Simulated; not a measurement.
# Pd5I2Ge, r2SCAN with spin-orbit coupling: a self-consistent calculation at fixed positions

Program: an electronic-structure code (development build), plane waves with its own PAW datasets. The cell is a known structure type with other elements put in, at an estimated volume. It was generated, and needn't be a real material.

## Input

Lengths are in Å, energies in eV and positions fractional. Keys for the starting density, mixing and convergence are left out.

```yaml
crystal:
  lattice:
    - [0.0, 4.138597, 0.0]
    - [4.138597, 0.0, 0.0]
    - [2.069299, 2.069299, -9.988502]
  atoms:
    - { symbol: Pd, position: [0.0, 0.0, 0.0] }
    - { symbol: I, position: [0.18277, 0.18277, 0.63446] }
    - { symbol: I, position: [0.81723, 0.81723, 0.36554] }
    - { symbol: Pd, position: [0.58894, 0.08894, 0.82212] }
    - { symbol: Pd, position: [0.08894, 0.58894, 0.82212] }
    - { symbol: Pd, position: [0.41106, 0.91106, 0.17788] }
    - { symbol: Pd, position: [0.91106, 0.41106, 0.17788] }
    - { symbol: Ge, position: [0.5, 0.5, 0.0] }
kpoints:
  mp_grid: { grid: [5, 5, 2], shift: [0.5, 0.5, 0.0] }
magnetization:
  noncollinear: true
  spin_orbit: true
scf:
  occupations: { method: fermi_dirac }
hamiltonian:
  pseudopotentials: { kind: paw_fr }
  xc: r2scan
basis:
  ecutwfc: 500
```

## Result

- Free energy: -54226.6323 eV per cell, -6778.3290 eV per atom (its zero depends on the PAW datasets)
- Energy extrapolated to zero smearing: -54226.5670 eV per cell
- Valence electrons: 138
- k-points at the start of the run: 18
- Spin: spinor wavefunctions, with every site's spin moment under 0.01 μB

Electrons near each atom are the smooth valence density's integral over a sphere (radii in Å: Pd 1.40, I 1.40, Ge 1.40). The spheres may overlap, only waves up to 11 Å⁻¹ are summed, and the values aren't ionic charges.

| Atom | Electrons |
|---|---|
| Pd 1 | 17.35 |
| I 2 | 15.11 |
| I 3 | 15.11 |
| Pd 4 | 17.32 |
| Pd 5 | 17.32 |
| Pd 6 | 17.32 |
| Pd 7 | 17.32 |
| Ge 8 | 12.83 |

Long-wave Fourier components of the smooth valence density, as its integral over the cell times exp(-iG·r), in electrons:

| h k l | d, Å | Re | Im |
|---|---|---|---|
| 0 0 1 | 9.989 | 39.5 | 0.00 |
| 0 0 2 | 4.994 | -13.6 | 0.00 |
| 0 1 0 | 4.053 | 13.1 | 0.00 |
| 0 1 1 | 4.053 | 13.1 | 0.00 |
| 1 0 0 | 4.053 | 13.1 | 0.00 |
| 1 0 1 | 4.053 | 13.1 | 0.00 |
| 1 0 -1 | 3.515 | -19.1 | 0.00 |
| 0 1 2 | 3.515 | -19.1 | 0.00 |
| 0 1 -1 | 3.515 | -19.1 | 0.00 |
| 1 0 2 | 3.515 | -19.1 | 0.00 |
| 0 0 3 | 3.329 | -8.45 | 0.00 |
| 1 1 1 | 2.926 | -5.16 | 0.00 |
| 1 -1 0 | 2.926 | -5.16 | 0.00 |
| 0 1 3 | 2.874 | 18.6 | 0.00 |

This state isn't known to be the ground state.
